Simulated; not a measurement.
# Na8F7, r2SCAN: a self-consistent calculation at fixed positions

Program: an electronic-structure code (development build), plane waves with its own PAW datasets. The cell is a crystal's, with a point defect. It was generated, and needn't be a real material.

## Input

Lengths are in Å, energies in eV and positions fractional. Keys for the starting density, mixing and convergence are left out.

```yaml
crystal:
  lattice:
    - [0.0, 4.61058966, 4.61058966]
    - [4.61058966, 0.0, 4.61058966]
    - [4.61058966, 4.61058966, 0.0]
  atoms:
    - { symbol: Na, position: [0.0, 0.0, 0.0] }
    - { symbol: Na, position: [0.0, 0.0, 0.5], spin: 0.1667 }
    - { symbol: Na, position: [0.0, 0.5, 0.0], spin: 0.1667 }
    - { symbol: Na, position: [0.0, 0.5, 0.5], spin: 0.1667 }
    - { symbol: Na, position: [0.5, 0.0, 0.0], spin: 0.1667 }
    - { symbol: Na, position: [0.5, 0.0, 0.5], spin: 0.1667 }
    - { symbol: Na, position: [0.5, 0.5, 0.0], spin: 0.1667 }
    - { symbol: Na, position: [0.5, 0.5, 0.5] }
    - { symbol: F, position: [0.25, 0.25, 0.25] }
    - { symbol: F, position: [0.25, 0.25, 0.75] }
    - { symbol: F, position: [0.25, 0.75, 0.25] }
    - { symbol: F, position: [0.25, 0.75, 0.75] }
    - { symbol: F, position: [0.75, 0.25, 0.25] }
    - { symbol: F, position: [0.75, 0.25, 0.75] }
    - { symbol: F, position: [0.75, 0.75, 0.25] }
kpoints:
  mp_grid: { grid: [4, 4, 4], shift: [0.0, 0.0, 0.0] }
magnetization:
  spin_polarized: true
scf:
  occupations: { method: fermi_dirac }
hamiltonian:
  pseudopotentials: { kind: paw }
  xc: r2scan
basis:
  ecutwfc: 500
```

## Result

- Free energy: -17597.1625 eV per cell, -1173.1442 eV per atom (its zero depends on the PAW datasets)
- Energy extrapolated to zero smearing: -17597.1583 eV per cell
- Valence electrons: 121
- k-points at the start of the run: 8
- Spin: collinear
- Total spin moment of the cell: about -1.0 μB

Electrons near each atom are the smooth valence density's integral over a sphere (radii in Å: Na 1.40, F 0.96). The spheres may overlap, only waves up to 11 Å⁻¹ are summed, and the values aren't ionic charges. The spin moments are the program's own, from other spheres that don't overlap.

| Atom | Electrons | Spin moment, μB |
|---|---|---|
| Na 1 | 8.46 | 0.00 |
| Na 2 | 8.43 | -0.01 |
| Na 3 | 8.43 | -0.01 |
| Na 4 | 8.43 | -0.01 |
| Na 5 | 8.43 | -0.01 |
| Na 6 | 8.43 | -0.01 |
| Na 7 | 8.43 | -0.01 |
| Na 8 | 8.46 | 0.00 |
| F 9 | 6.75 | 0.00 |
| F 10 | 6.75 | -0.01 |
| F 11 | 6.75 | -0.01 |
| F 12 | 6.75 | -0.01 |
| F 13 | 6.75 | -0.01 |
| F 14 | 6.75 | -0.01 |
| F 15 | 6.75 | -0.01 |

Long-wave Fourier components of the smooth valence density, as its integral over the cell times exp(-iG·r), in electrons:

| h k l | d, Å | Re | Im |
|---|---|---|---|
| 0 0 1 | 5.324 | 0.00 | -6.52 |
| 0 1 0 | 5.324 | 0.00 | -6.52 |
| 1 0 0 | 5.324 | 0.00 | -6.52 |
| 1 1 1 | 5.324 | 0.00 | 6.52 |
| 0 1 1 | 4.611 | 6.37 | 0.00 |
| 1 0 1 | 4.611 | 6.37 | 0.00 |
| 1 1 0 | 4.611 | 6.37 | 0.00 |
| 0 1 -1 | 3.260 | -5.70 | 0.00 |
| 1 0 -1 | 3.260 | -5.70 | 0.00 |
| 1 1 2 | 3.260 | -5.70 | 0.00 |
| 1 2 1 | 3.260 | -5.70 | 0.00 |
| 1 -1 0 | 3.260 | -5.70 | 0.00 |
| 2 1 1 | 3.260 | -5.70 | 0.00 |
| 0 1 2 | 2.780 | 0.00 | 5.26 |

This state isn't known to be the ground state.
